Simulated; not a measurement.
# Rb2Au2Se2, r2SCAN: a self-consistent calculation at fixed positions

Program: an electronic-structure code (development build), plane waves with its own PAW datasets. The cell is a known structure type with other elements put in, at an estimated volume. It was generated, and needn't be a real material.

## Input

Lengths are in Å, energies in eV and positions fractional. Keys for the starting density, mixing and convergence are left out.

```yaml
crystal:
  lattice:
    - [3.337158, 4.081094, 0.0]
    - [3.337158, -4.081094, 0.0]
    - [0.0, 0.0, -6.631087]
  atoms:
    - { symbol: Rb, position: [0.3753, 0.6247, 0.75] }
    - { symbol: Rb, position: [0.6247, 0.3753, 0.25] }
    - { symbol: Au, position: [0.0, 0.0, 0.0] }
    - { symbol: Au, position: [0.0, 0.0, 0.5] }
    - { symbol: Se, position: [0.8, 0.2, 0.75] }
    - { symbol: Se, position: [0.2, 0.8, 0.25] }
kpoints:
  mp_grid: { grid: [4, 4, 3], shift: [0.5, 0.5, 0.5] }
magnetization:
  spin_polarized: false
scf:
  occupations: { method: fermi_dirac }
  lower_state_search: "off"
hamiltonian:
  pseudopotentials: { kind: paw }
  xc: r2scan
basis:
  ecutwfc: 500
```

## Result

- Free energy: -43844.0515 eV per cell, -7307.3419 eV per atom (its zero depends on the PAW datasets)
- Energy extrapolated to zero smearing: -43844.0515 eV per cell
- Valence electrons: 88
- k-points at the start of the run: 12
- Spin: not polarised

Electrons near each atom are the smooth valence density's integral over a sphere (radii in Å: Rb 1.40, Au 1.40, Se 1.40). The spheres may overlap, only waves up to 11 Å⁻¹ are summed, and the values aren't ionic charges.

| Atom | Electrons |
|---|---|
| Rb 1 | 7.48 |
| Rb 2 | 7.48 |
| Au 3 | 18.06 |
| Au 4 | 18.06 |
| Se 5 | 15.38 |
| Se 6 | 15.38 |

Long-wave Fourier components of the smooth valence density, as its integral over the cell times exp(-iG·r), in electrons:

| h k l | d, Å | Re | Im |
|---|---|---|---|
| 0 1 0 | 5.167 | 31.3 | 0.00 |
| 1 0 0 | 5.167 | 31.3 | 0.00 |
| 1 -1 0 | 4.081 | 8.05 | 0.00 |
| 0 1 1 | 4.076 | 16.4 | 0.00 |
| 0 1 -1 | 4.076 | -16.4 | 0.00 |
| 1 0 1 | 4.076 | -16.4 | 0.00 |
| 1 0 -1 | 4.076 | 16.4 | 0.00 |
| 1 -1 1 | 3.476 | -23.7 | 0.00 |
| 1 -1 -1 | 3.476 | 23.7 | 0.00 |
| 1 1 0 | 3.337 | 57.9 | 0.00 |
| 0 0 2 | 3.316 | -7.30 | 0.00 |
| 0 1 2 | 2.790 | 21.0 | 0.00 |
| 0 1 -2 | 2.790 | 21.0 | 0.00 |
| 1 0 2 | 2.790 | 21.0 | 0.00 |

This state isn't known to be the ground state.
